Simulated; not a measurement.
# Se2Ge2Na2, r2SCAN: a self-consistent calculation at fixed positions

Program: an electronic-structure code (development build), plane waves with its own PAW datasets. The cell is a known structure type with other elements put in, then strained and with its atoms displaced. It was generated, and needn't be a real material.

## Input

Lengths are in Å, energies in eV and positions fractional. Keys for the starting density, mixing and convergence are left out.

```yaml
crystal:
  lattice:
    - [3.550536, -0.074008, -0.003534]
    - [-0.074008, 3.71875, 0.034845]
    - [-0.007854, 0.077433, 7.974219]
  atoms:
    - { symbol: Se, position: [0.999687, 0.38493, 0.629474] }
    - { symbol: Se, position: [0.492129, 0.955977, 0.395832] }
    - { symbol: Ge, position: [0.934109, 0.963014, 0.018824] }
    - { symbol: Ge, position: [0.412864, 0.487882, 0.017756] }
    - { symbol: Na, position: [0.955925, 0.49894, 0.276288] }
    - { symbol: Na, position: [0.537527, 0.003338, 0.713164] }
kpoints:
  mp_grid: { grid: [5, 5, 3], shift: [0.5, 0.5, 0.0] }
magnetization:
  spin_polarized: false
scf:
  occupations: { method: fermi_dirac }
  lower_state_search: "off"
hamiltonian:
  pseudopotentials: { kind: paw }
  xc: r2scan
basis:
  ecutwfc: 500
```

## Result

- Free energy: -22537.4525 eV per cell, -3756.2421 eV per atom (its zero depends on the PAW datasets)
- Energy extrapolated to zero smearing: -22537.4003 eV per cell
- Valence electrons: 78
- k-points at the start of the run: 38
- Spin: not polarised

Electrons near each atom are the smooth valence density's integral over a sphere (radii in Å: Se 1.40, Ge 1.40, Na 1.40). The spheres may overlap, only waves up to 11 Å⁻¹ are summed, and the values aren't ionic charges.

| Atom | Electrons |
|---|---|
| Se 1 | 15.02 |
| Se 2 | 14.95 |
| Ge 3 | 13.01 |
| Ge 4 | 13.02 |
| Na 5 | 8.69 |
| Na 6 | 8.90 |

Long-wave Fourier components of the smooth valence density, as its integral over the cell times exp(-iG·r), in electrons:

| h k l | d, Å | Re | Im |
|---|---|---|---|
| 0 0 1 | 7.973 | 0.37 | -1.33 |
| 0 0 2 | 3.987 | 10.5 | -6.40 |
| 0 1 0 | 3.716 | 2.33 | -3.32 |
| 1 0 0 | 3.548 | 0.60 | 1.78 |
| 0 1 1 | 3.393 | 4.28 | 4.78 |
| 0 1 -1 | 3.344 | -11.4 | 3.97 |
| 1 0 -1 | 3.244 | 2.47 | -3.64 |
| 1 0 1 | 3.240 | 2.09 | 0.74 |
| 0 1 2 | 2.744 | -6.15 | 14.9 |
| 0 1 -2 | 2.693 | 12.0 | -9.27 |
| 0 0 3 | 2.658 | 35.6 | -8.21 |
| 1 0 -2 | 2.652 | -3.27 | 11.0 |
| 1 0 2 | 2.649 | -2.49 | -19.3 |
| 1 -1 0 | 2.620 | -12.6 | 14.0 |

This state isn't known to be the ground state.
